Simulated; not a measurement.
# Pd5ZnSe, PBEsol with spin-orbit coupling: a self-consistent calculation at fixed positions

Program: an electronic-structure code (development build), plane waves with its own PAW datasets. The cell is strained, with displaced atoms. It was generated, and needn't be a real material.

## Input

Lengths are in Å, energies in eV and positions fractional. Keys for the starting density, mixing and convergence are left out.

```yaml
crystal:
  lattice:
    - [3.893489, 0.003979, 0.019519]
    - [0.003979, 3.935856, 0.008353]
    - [0.034282, 0.01467, 6.864256]
  atoms:
    - { symbol: Pd, position: [0.497123, 0.972042, 0.73237], spin: 1, spin_axis: [0.00499, 0.00214, 0.99999] }
    - { symbol: Pd, position: [0.00795, 0.522857, 0.742009], spin: 1, spin_axis: [0.00499, 0.00214, 0.99999] }
    - { symbol: Pd, position: [0.502232, 0.985107, 0.263334], spin: 1, spin_axis: [0.00499, 0.00214, 0.99999] }
    - { symbol: Pd, position: [0.995898, 0.528985, 0.268039], spin: 1, spin_axis: [0.00499, 0.00214, 0.99999] }
    - { symbol: Pd, position: [0.994057, 0.990414, 0.993859], spin: 1, spin_axis: [0.00499, 0.00214, 0.99999] }
    - { symbol: Zn, position: [0.50889, 0.475092, 0.004373] }
    - { symbol: Se, position: [0.983839, 0.034993, 0.494447] }
kpoints:
  mp_grid: { grid: [5, 5, 3], shift: [0.0, 0.0, 0.5] }
magnetization:
  noncollinear: true
  spin_orbit: true
scf:
  occupations: { method: gaussian, width: 0.284 }
hamiltonian:
  pseudopotentials: { kind: paw_fr }
  xc: pbesol
total_charge: 1
basis:
  ecutwfc: 420
```

## Result

- Free energy: -43268.3533 eV per cell, -6181.1933 eV per atom (its zero depends on the PAW datasets)
- Energy extrapolated to zero smearing: -43268.2800 eV per cell
- Valence electrons: 117
- k-points at the start of the run: 75
- Spin: spinor wavefunctions, with every site's spin moment under 0.01 μB

Electrons near each atom are the smooth valence density's integral over a sphere (radii in Å: Pd 1.40, Zn 1.40, Se 1.40). The spheres may overlap, only waves up to 11 Å⁻¹ are summed, and the values aren't ionic charges.

| Atom | Electrons |
|---|---|
| Pd 1 | 17.36 |
| Pd 2 | 17.37 |
| Pd 3 | 17.39 |
| Pd 4 | 17.38 |
| Pd 5 | 17.39 |
| Zn 6 | 11.42 |
| Se 7 | 15.24 |

Long-wave Fourier components of the smooth valence density, as its integral over the cell times exp(-iG·r), in electrons:

| h k l | d, Å | Re | Im |
|---|---|---|---|
| 0 0 1 | 6.864 | 7.01 | -0.14 |
| 0 1 0 | 3.936 | 16.5 | 4.80 |
| 1 0 0 | 3.893 | 16.4 | 1.92 |
| 0 0 2 | 3.432 | -16.8 | 2.23 |
| 0 1 1 | 3.421 | -8.59 | 1.23 |
| 0 1 -1 | 3.408 | -7.15 | 1.18 |
| 1 0 1 | 3.401 | -5.97 | 0.23 |
| 1 0 -1 | 3.372 | -8.74 | -0.61 |
| 1 1 0 | 2.771 | -13.8 | 1.51 |
| 1 -1 0 | 2.765 | -14.4 | 0.89 |
| 0 1 2 | 2.592 | 12.0 | -8.51 |
| 1 0 2 | 2.587 | 11.8 | 5.76 |
| 0 1 -2 | 2.581 | 11.9 | -8.71 |
| 1 1 1 | 2.578 | 12.3 | 2.95 |

This state isn't known to be the ground state.
